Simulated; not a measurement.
# CeZn2, r2SCAN with spin-orbit coupling: a self-consistent calculation at fixed positions

Program: an electronic-structure code (development build), plane waves with its own PAW datasets. The cell is a known structure type with other elements put in, then strained and with its atoms displaced. It was generated, and needn't be a real material.

## Input

Lengths are in Å, energies in eV and positions fractional. Keys for the starting density, mixing and convergence are left out.

```yaml
crystal:
  lattice:
    - [4.247419, 0.013613, -0.009896]
    - [-2.111921, 3.743047, 0.014142]
    - [-0.009825, 0.010541, 4.287501]
  atoms:
    - { symbol: Ce, position: [0.988475, 0.976472, 0.006366] }
    - { symbol: Zn, position: [0.308992, 0.664642, 0.50976] }
    - { symbol: Zn, position: [0.676606, 0.354341, 0.495458] }
kpoints:
  mp_grid: { grid: [5, 5, 4], shift: [0.5, 0.0, 0.0] }
magnetization:
  noncollinear: true
  spin_orbit: true
scf:
  occupations: { method: gaussian, width: 0.0601 }
hamiltonian:
  pseudopotentials: { kind: paw_fr }
  xc: r2scan
basis:
  ecutwfc: 500
```

## Result

- Free energy: -13222.3975 eV per cell, -4407.4658 eV per atom (its zero depends on the PAW datasets)
- Energy extrapolated to zero smearing: -13222.3892 eV per cell
- Valence electrons: 36
- k-points at the start of the run: 51
- Spin: spinor wavefunctions, with every site's spin moment under 0.01 μB

Electrons near each atom are the smooth valence density's integral over a sphere (radii in Å: Ce 1.40, Zn 1.40). The spheres may overlap, only waves up to 11 Å⁻¹ are summed, and the values aren't ionic charges.

| Atom | Electrons |
|---|---|
| Ce 1 | 9.18 |
| Zn 2 | 11.45 |
| Zn 3 | 11.45 |

Long-wave Fourier components of the smooth valence density, as the integral over the cell of the density times exp(-iG·r), in electrons:

| h k l | d, Å | Re | Im |
|---|---|---|---|
| 0 0 1 | 4.287 | -12.7 | 0.03 |
| 0 1 0 | 3.750 | -4.51 | 1.57 |
| 1 0 0 | 3.706 | -1.49 | 0.10 |
| 1 -1 0 | 3.686 | -3.87 | -1.53 |
| 0 1 1 | 2.829 | 12.5 | -0.24 |
| 0 1 -1 | 2.816 | 13.6 | 0.30 |
| 1 0 -1 | 2.806 | 9.80 | 0.81 |
| 1 -1 -1 | 2.804 | 13.1 | 0.99 |
| 1 0 1 | 2.801 | 11.2 | 0.33 |
| 1 -1 1 | 2.786 | 11.8 | 0.27 |
| 1 1 0 | 2.160 | 15.3 | 0.28 |
| 1 -2 0 | 2.148 | 15.2 | 1.72 |
| 0 0 2 | 2.144 | 15.4 | -0.61 |
| 2 -1 0 | 2.124 | 14.9 | 1.94 |

A later search on this cell and these settings reached a lower state, so the state above isn't the ground state. An open f shell has many self-consistent states, and a run often ends in a higher one.
